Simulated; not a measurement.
# Sb4MnSe7, PBE: a self-consistent calculation at fixed positions

Program: an electronic-structure code (development build), plane waves with its own PAW datasets. The cell is a known structure type with other elements put in, then strained and with its atoms displaced. It was generated, and needn't be a real material.

## Input

Lengths are in Å, energies in eV and positions fractional. Keys for the starting density, mixing and convergence are left out.

```yaml
crystal:
  lattice:
    - [0.035265, 3.818855, -0.009096]
    - [6.638991, -1.852061, -0.019467]
    - [3.148409, 0.05298, -11.646002]
  atoms:
    - { symbol: Sb, position: [0.101844, 0.23034, 0.067981] }
    - { symbol: Sb, position: [0.914534, 0.763076, 0.90802] }
    - { symbol: Sb, position: [0.333134, 0.65011, 0.351256] }
    - { symbol: Sb, position: [0.697186, 0.346909, 0.648749] }
    - { symbol: Mn, position: [0.014962, 0.010991, 0.48816] }
    - { symbol: Se, position: [0.941129, 0.943834, 0.287075] }
    - { symbol: Se, position: [0.057574, 0.057091, 0.690975] }
    - { symbol: Se, position: [0.225525, 0.483232, 0.87196] }
    - { symbol: Se, position: [0.782626, 0.494382, 0.133865] }
    - { symbol: Se, position: [0.323478, 0.674561, 0.539277] }
    - { symbol: Se, position: [0.6897, 0.316256, 0.443159] }
    - { symbol: Se, position: [0.48442, 0.983586, 0.009124] }
kpoints:
  mp_grid: { grid: [5, 3, 2], shift: [0.0, 0.0, 0.5] }
magnetization:
  spin_polarized: false
scf:
  occupations: { method: fermi_dirac }
  lower_state_search: "off"
hamiltonian:
  pseudopotentials: { kind: paw }
  xc: pbe
basis:
  ecutwfc: 420
```

## Result

- Free energy: -68119.4173 eV per cell, -5676.6181 eV per atom (its zero depends on the PAW datasets)
- Energy extrapolated to zero smearing: -68119.2637 eV per cell
- Valence electrons: 187
- k-points at the start of the run: 15
- Spin: not polarised

Electrons near each atom are the smooth valence density's integral over a sphere (radii in Å: Sb 1.40, Mn 1.40, Se 1.40). The spheres may overlap, only waves up to 11 Å⁻¹ are summed, and the values aren't ionic charges.

| Atom | Electrons |
|---|---|
| Sb 1 | 13.08 |
| Sb 2 | 12.95 |
| Sb 3 | 13.19 |
| Sb 4 | 13.06 |
| Mn 5 | 14.14 |
| Se 6 | 15.07 |
| Se 7 | 15.08 |
| Se 8 | 15.09 |
| Se 9 | 14.93 |
| Se 10 | 15.20 |
| Se 11 | 15.06 |
| Se 12 | 15.05 |

Long-wave Fourier components of the smooth valence density, as its integral over the cell times exp(-iG·r), in electrons:

| h k l | d, Å | Re | Im |
|---|---|---|---|
| 0 0 1 | 11.634 | -8.64 | -2.78 |
| 0 1 0 | 6.419 | 1.43 | -2.02 |
| 0 1 1 | 6.379 | 3.43 | -0.65 |
| 0 0 2 | 5.817 | 31.3 | 1.79 |
| 0 1 -1 | 5.081 | -10.6 | 2.23 |
| 0 1 2 | 5.021 | -25.3 | -5.28 |
| 0 0 3 | 3.878 | 6.38 | -1.87 |
| 0 1 -2 | 3.835 | 27.5 | 1.73 |
| 0 1 3 | 3.793 | -3.04 | -6.86 |
| 1 0 0 | 3.676 | 25.0 | -1.97 |
| 1 -1 0 | 3.644 | 7.26 | 1.55 |
| 1 0 1 | 3.589 | 13.6 | 0.34 |
| 1 -1 -1 | 3.550 | 0.17 | -2.49 |
| 1 0 -1 | 3.427 | -10.4 | -3.38 |

This state isn't known to be the ground state.
